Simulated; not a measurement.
# CrF6Mg, PBE +U: a self-consistent calculation at fixed positions

Program: an electronic-structure code (development build), plane waves with its own PAW datasets. The cell is strained, with displaced atoms. It was generated, and needn't be a real material.

## Input

Lengths are in Å, energies in eV and positions fractional. Keys for the starting density, mixing and convergence are left out.

```yaml
crystal:
  lattice:
    - [5.021139, -0.000999, -0.008383]
    - [-2.511435, 4.340442, -0.000909]
    - [-0.006637, -2.89836, 4.326677]
  atoms:
    - { symbol: Cr, position: [0.987899, 0.96642, 0.988587] }
    - { symbol: F, position: [0.266838, 0.918594, 0.77021] }
    - { symbol: F, position: [0.848589, 0.100002, 0.730384] }
    - { symbol: F, position: [0.650643, 0.515634, 0.736401] }
    - { symbol: F, position: [0.745153, 0.110973, 0.230444] }
    - { symbol: F, position: [0.183544, 0.94881, 0.275156] }
    - { symbol: F, position: [0.346433, 0.473581, 0.228665] }
    - { symbol: Mg, position: [0.490482, 0.012797, 0.509145] }
kpoints:
  mp_grid: { grid: [5, 5, 4], shift: [0.0, 0.5, 0.0] }
magnetization:
  spin_polarized: true
scf:
  occupations: { method: cold, width: 0.1107 }
hamiltonian:
  pseudopotentials: { kind: paw }
  xc: pbe
  hubbard:
    projectors: all-electron-ortho-atomic
    sites: [{ species: Cr, l: d, u: 5.95, j: 0.97 }]
basis:
  ecutwfc: 420
```

## Result

- Free energy: -10153.3630 eV per cell, -1269.1704 eV per atom (its zero depends on the PAW datasets)
- Energy extrapolated to zero smearing: -10153.3630 eV per cell
- Valence electrons: 66
- k-points at the start of the run: 51
- Spin: collinear
- Total spin moment of the cell: about 2.0 μB

Electrons near each atom are the smooth valence density's integral over a sphere (radii in Å: Cr 1.40, F 0.96, Mg 1.40). The spheres may overlap, only waves up to 11 Å⁻¹ are summed, and the values aren't ionic charges. The spin moments are the program's own, from other spheres that don't overlap.

| Atom | Electrons | Spin moment, μB |
|---|---|---|
| Cr 1 | 14.68 | 1.56 |
| F 2 | 6.77 | 0.00 |
| F 3 | 6.74 | 0.00 |
| F 4 | 6.80 | 0.00 |
| F 5 | 6.72 | -0.01 |
| F 6 | 6.80 | 0.01 |
| F 7 | 6.72 | -0.02 |
| Mg 8 | 10.86 | 0.00 |

Eigenvalues of the Hubbard occupation matrices (spin up; spin down):

- Cr 1 3d: 0.29 0.30 0.35 0.97 0.97; 0.10 0.11 0.19 0.28 0.31

Long-wave Fourier components of the smooth valence density, as its integral over the cell times exp(-iG·r), in electrons:

| h k l | d, Å | Re | Im |
|---|---|---|---|
| 0 0 1 | 4.323 | 2.87 | 1.26 |
| 1 -1 0 | 4.124 | 3.87 | -3.04 |
| 0 1 -1 | 4.119 | 5.01 | 1.68 |
| 1 0 0 | 4.115 | 0.83 | -0.34 |
| 1 0 -1 | 3.617 | 24.5 | -0.43 |
| 1 -1 1 | 3.608 | 22.7 | 0.75 |
| 0 1 0 | 3.603 | 25.8 | -1.48 |
| 1 -1 -1 | 2.601 | 8.74 | 0.81 |
| 0 1 -2 | 2.600 | 10.8 | 0.40 |
| 1 0 1 | 2.594 | 7.00 | 0.95 |
| 2 -1 0 | 2.511 | 0.85 | 1.08 |
| 1 -2 1 | 2.507 | 1.28 | -2.73 |
| 1 1 -1 | 2.506 | 2.19 | 2.54 |
| 1 0 -2 | 2.231 | -1.43 | -2.23 |

This state isn't known to be the ground state.
